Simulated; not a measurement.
# Yb4Sn2, LDA: a self-consistent calculation at fixed positions

Program: an electronic-structure code (development build), plane waves with its own PAW datasets. The cell matches entry 1527908 of the Crystallography Open Database, at 0.992 times its volume per atom.

## Input

Lengths are in Å, energies in eV and positions fractional. Keys for the starting density, mixing and convergence are left out.

```yaml
crystal:
  lattice:
    - [2.678616, 4.639496, 0.0]
    - [-2.678616, 4.639496, 0.0]
    - [0.0, 0.0, 7.044894]
  atoms:
    - { symbol: Yb, position: [0.0, 0.0, 0.0] }
    - { symbol: Yb, position: [0.0, 0.0, 0.5] }
    - { symbol: Yb, position: [0.3333, 0.3334, 0.75] }
    - { symbol: Yb, position: [0.6666, 0.6667, 0.25] }
    - { symbol: Sn, position: [0.3333, 0.3334, 0.25] }
    - { symbol: Sn, position: [0.6666, 0.6667, 0.75] }
kpoints:
  mp_grid: { grid: [4, 4, 3], shift: [0.0, 0.0, 0.0] }
magnetization:
  spin_polarized: false
scf:
  occupations: { method: tetrahedron }
  lower_state_search: "off"
hamiltonian:
  pseudopotentials: { kind: paw }
  xc: lda
basis:
  ecutwfc: 420
```

## Result

- Free energy: -66005.4699 eV per cell, -11000.9117 eV per atom (its zero depends on the PAW datasets)
- Valence electrons: 124
- k-points at the start of the run: 14
- Spin: not polarised

Electrons near each atom are the smooth valence density's integral over a sphere (radii in Å: Yb 1.40, Sn 1.40). The spheres may overlap, only waves up to 11 Å⁻¹ are summed, and the values aren't ionic charges.

| Atom | Electrons |
|---|---|
| Yb 1 | 22.03 |
| Yb 2 | 22.03 |
| Yb 3 | 22.08 |
| Yb 4 | 22.08 |
| Sn 5 | 12.35 |
| Sn 6 | 12.35 |

Long-wave Fourier components of the smooth valence density, as its integral over the cell times exp(-iG·r), in electrons:

| h k l | d, Å | Re | Im |
|---|---|---|---|
| 0 1 0 | 4.639 | 8.97 | 0.01 |
| 1 0 0 | 4.639 | 8.97 | -0.01 |
| 1 1 0 | 4.639 | 8.99 | 0.00 |
| 0 1 1 | 3.875 | 15.1 | 0.00 |
| 0 1 -1 | 3.875 | -15.1 | 0.00 |
| 1 0 1 | 3.875 | 15.1 | 0.00 |
| 1 0 -1 | 3.875 | -15.1 | 0.00 |
| 1 1 1 | 3.875 | -15.1 | 0.00 |
| 1 1 -1 | 3.875 | 15.1 | 0.00 |
| 0 0 2 | 3.522 | -18.7 | 0.00 |
| 0 1 2 | 2.805 | 55.0 | -0.01 |
| 0 1 -2 | 2.805 | 55.0 | -0.01 |
| 1 0 2 | 2.805 | 55.0 | 0.01 |
| 1 0 -2 | 2.805 | 55.0 | 0.01 |

This state isn't known to be the ground state.
